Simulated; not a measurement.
# ClO4H4, r2SCAN: a self-consistent calculation at fixed positions

Program: an electronic-structure code (development build), plane waves with its own PAW datasets. The system is an isolated atom, molecule or cluster in a periodic box.

## Input

Lengths are in Å, energies in eV and positions fractional. Keys for the starting density, mixing and convergence are left out.

```yaml
crystal:
  lattice:
    - [13.168851, 0.0, 0.0]
    - [0.0, 12.476635, 0.0]
    - [0.0, 0.0, 13.063153]
  atoms:
    - { symbol: Cl, position: [0.519338679, 0.471277794, 0.506729587] }
    - { symbol: O, position: [0.554729178, 0.5950425, 0.530578586] }
    - { symbol: H, position: [0.607027169, 0.602337506, 0.574765835] }
    - { symbol: O, position: [0.550515648, 0.437866271, 0.38743138] }
    - { symbol: H, position: [0.623240488, 0.441000334, 0.379807985] }
    - { symbol: O, position: [0.405308291, 0.472622679, 0.514010975] }
    - { symbol: H, position: [0.376759512, 0.495023896, 0.57736127] }
    - { symbol: O, position: [0.564851071, 0.397662494, 0.580067797] }
    - { symbol: H, position: [0.60170158, 0.425615144, 0.620192015] }
kpoints:
  mp_grid: { grid: [1, 1, 1], shift: [0.0, 0.0, 0.0] }
magnetization:
  spin_polarized: false
scf:
  occupations: { method: fermi_dirac }
  lower_state_search: "off"
hamiltonian:
  pseudopotentials: { kind: paw }
  xc: r2scan
total_charge: -1
basis:
  ecutwfc: 500
```

## Result

- Free energy: -3403.1884 eV per cell, -378.1320 eV per atom (its zero depends on the PAW datasets)
- Energy extrapolated to zero smearing: -3403.0521 eV per cell
- Valence electrons: 36
- k-points at the start of the run: 1
- Spin: not polarised

Electrons near each atom are the smooth valence density's integral over a sphere (radii in Å: Cl 1.28, O 0.95, H 0.66). The spheres may overlap, only waves up to 11 Å⁻¹ are summed, and the values aren't ionic charges.

| Atom | Electrons |
|---|---|
| Cl 1 | 9.28 |
| O 2 | 6.04 |
| H 3 | 1.23 |
| O 4 | 5.95 |
| H 5 | 1.07 |
| O 6 | 6.11 |
| H 7 | 1.09 |
| O 8 | 6.34 |
| H 9 | 1.63 |

Long-wave Fourier components of the smooth valence density, as its integral over the cell times exp(-iG·r), in electrons:

| h k l | d, Å | Re | Im |
|---|---|---|---|
| 1 0 0 | 13.169 | -31.2 | 4.95 |
| 0 0 1 | 13.063 | -31.3 | 1.84 |
| 0 1 0 | 12.477 | -31.1 | -4.88 |
| 1 0 1 | 9.274 | 27.8 | -4.79 |
| 1 0 -1 | 9.274 | 27.8 | -2.44 |
| 1 1 0 | 9.057 | 28.0 | 0.77 |
| 1 -1 0 | 9.057 | 26.8 | -7.85 |
| 0 1 1 | 9.023 | 27.0 | 2.65 |
| 0 1 -1 | 9.023 | 28.0 | 4.68 |
| 1 1 1 | 7.443 | -24.4 | -0.30 |
| 1 1 -1 | 7.443 | -24.8 | -1.16 |
| 1 -1 1 | 7.443 | -25.0 | 6.56 |
| 1 -1 -1 | 7.443 | -23.4 | 4.93 |
| 2 0 0 | 6.584 | 21.3 | -8.85 |

This state isn't known to be the ground state.
